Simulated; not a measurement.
# Si2Pt2La, r2SCAN: a self-consistent calculation at fixed positions

Program: an electronic-structure code (development build), plane waves with its own PAW datasets. The cell is strained, with displaced atoms. It was generated, and needn't be a real material.

## Input

Lengths are in Å, energies in eV and positions fractional. Keys for the starting density, mixing and convergence are left out.

```yaml
crystal:
  lattice:
    - [0.047855, 4.289555, -0.072242]
    - [4.105355, 0.047855, 0.035443]
    - [2.035979, 2.251513, -5.01126]
  atoms:
    - { symbol: Si, position: [0.361193, 0.363145, 0.260446] }
    - { symbol: Si, position: [0.639187, 0.634796, 0.745969] }
    - { symbol: Pt, position: [0.757385, 0.254217, 0.500854] }
    - { symbol: Pt, position: [0.25344, 0.736108, 0.507741] }
    - { symbol: La, position: [0.995304, 0.991995, 0.010367] }
kpoints:
  mp_grid: { grid: [5, 5, 4], shift: [0.0, 0.5, 0.0] }
magnetization:
  spin_polarized: false
scf:
  occupations: { method: fermi_dirac, width: 0.0753 }
  lower_state_search: "off"
hamiltonian:
  pseudopotentials: { kind: paw }
  xc: r2scan
basis:
  ecutwfc: 500
```

## Result

- Free energy: -32621.5554 eV per cell, -6524.3111 eV per atom (its zero depends on the PAW datasets)
- Energy extrapolated to zero smearing: -32621.5303 eV per cell
- Valence electrons: 55
- k-points at the start of the run: 51
- Spin: not polarised

Electrons near each atom are the smooth valence density's integral over a sphere (radii in Å: Si 1.40, Pt 1.40, La 1.40). The spheres may overlap, only waves up to 11 Å⁻¹ are summed, and the values aren't ionic charges.

| Atom | Electrons |
|---|---|
| Si 1 | 3.88 |
| Si 2 | 3.87 |
| Pt 3 | 17.37 |
| Pt 4 | 17.36 |
| La 5 | 8.25 |

Long-wave Fourier components of the smooth valence density, as its integral over the cell times exp(-iG·r), in electrons:

| h k l | d, Å | Re | Im |
|---|---|---|---|
| 0 0 1 | 4.990 | -22.6 | 0.33 |
| 1 0 1 | 3.988 | 3.29 | -0.16 |
| 1 0 0 | 3.892 | 3.69 | 0.16 |
| 0 1 0 | 3.819 | 1.75 | 0.23 |
| 0 1 1 | 3.773 | 3.89 | -0.04 |
| 1 1 1 | 3.000 | -15.7 | 0.70 |
| 1 -1 0 | 2.931 | -15.6 | 1.30 |
| 1 0 2 | 2.672 | 3.60 | -0.31 |
| 0 1 -1 | 2.607 | 5.46 | 0.46 |
| 1 0 -1 | 2.586 | 3.28 | 0.30 |
| 1 1 2 | 2.583 | 21.6 | -1.22 |
| 1 -1 1 | 2.567 | 21.2 | -1.94 |
| 0 1 2 | 2.563 | 3.47 | -0.25 |
| 1 1 0 | 2.559 | 21.0 | 0.16 |

This state isn't known to be the ground state.
